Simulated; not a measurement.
# LaHg3, r2SCAN: a self-consistent calculation at fixed positions

Program: an electronic-structure code (development build), plane waves with its own PAW datasets. The cell is a known structure type with other elements put in, at an estimated volume, with no exact symmetry. It was generated, and needn't be a real material.

## Input

Lengths are in Å, energies in eV and positions fractional. Keys for the starting density, mixing and convergence are left out.

```yaml
crystal:
  lattice:
    - [4.65444452, 0.05628421, -0.03098339]
    - [0.05628421, 4.64511643, -0.0984129]
    - [-0.03098339, -0.0984129, 4.69880692]
  atoms:
    - { symbol: La, position: [0.939098, 0.983179, 0.96298] }
    - { symbol: Hg, position: [0.049671, 0.446884, 0.543358] }
    - { symbol: Hg, position: [0.472824, 0.972756, 0.437781] }
    - { symbol: Hg, position: [0.588997, 0.528506, 0.867846] }
kpoints:
  mp_grid: { grid: [4, 4, 4], shift: [0.5, 0.0, 0.5] }
magnetization:
  spin_polarized: false
scf:
  occupations: { method: cold, width: 0.2622 }
  lower_state_search: "off"
hamiltonian:
  pseudopotentials: { kind: paw }
  xc: r2scan
basis:
  ecutwfc: 500
```

## Result

- Free energy: -47748.5946 eV per cell, -11937.1486 eV per atom (its zero depends on the PAW datasets)
- Energy extrapolated to zero smearing: -47748.5964 eV per cell
- Valence electrons: 71
- k-points at the start of the run: 32
- Spin: not polarised

Electrons near each atom are the smooth valence density's integral over a sphere (radii in Å: La 1.40, Hg 1.40). The spheres may overlap, only waves up to 11 Å⁻¹ are summed, and the values aren't ionic charges.

| Atom | Electrons |
|---|---|
| La 1 | 8.29 |
| Hg 2 | 18.74 |
| Hg 3 | 18.67 |
| Hg 4 | 18.82 |

Long-wave Fourier components of the smooth valence density, as its integral over the cell times exp(-iG·r), in electrons:

| h k l | d, Å | Re | Im |
|---|---|---|---|
| 0 0 1 | 4.695 | -13.0 | 11.7 |
| 1 0 0 | 4.653 | -7.99 | 3.49 |
| 0 1 0 | 4.641 | -8.50 | 1.07 |
| 0 1 -1 | 3.372 | -4.71 | 21.8 |
| 1 0 -1 | 3.326 | 1.85 | 11.5 |
| 1 1 0 | 3.326 | -12.2 | -11.8 |
| 1 0 1 | 3.285 | -9.09 | 13.7 |
| 1 -1 0 | 3.248 | -7.27 | 4.33 |
| 0 1 1 | 3.234 | -4.40 | -12.8 |
| 1 1 -1 | 2.765 | 26.0 | -7.96 |
| 1 -1 1 | 2.697 | 30.4 | 1.74 |
| 1 1 1 | 2.666 | 32.7 | 7.74 |
| 1 -1 -1 | 2.646 | 27.6 | -18.5 |
| 0 0 2 | 2.348 | 16.4 | 12.6 |

This state isn't known to be the ground state.
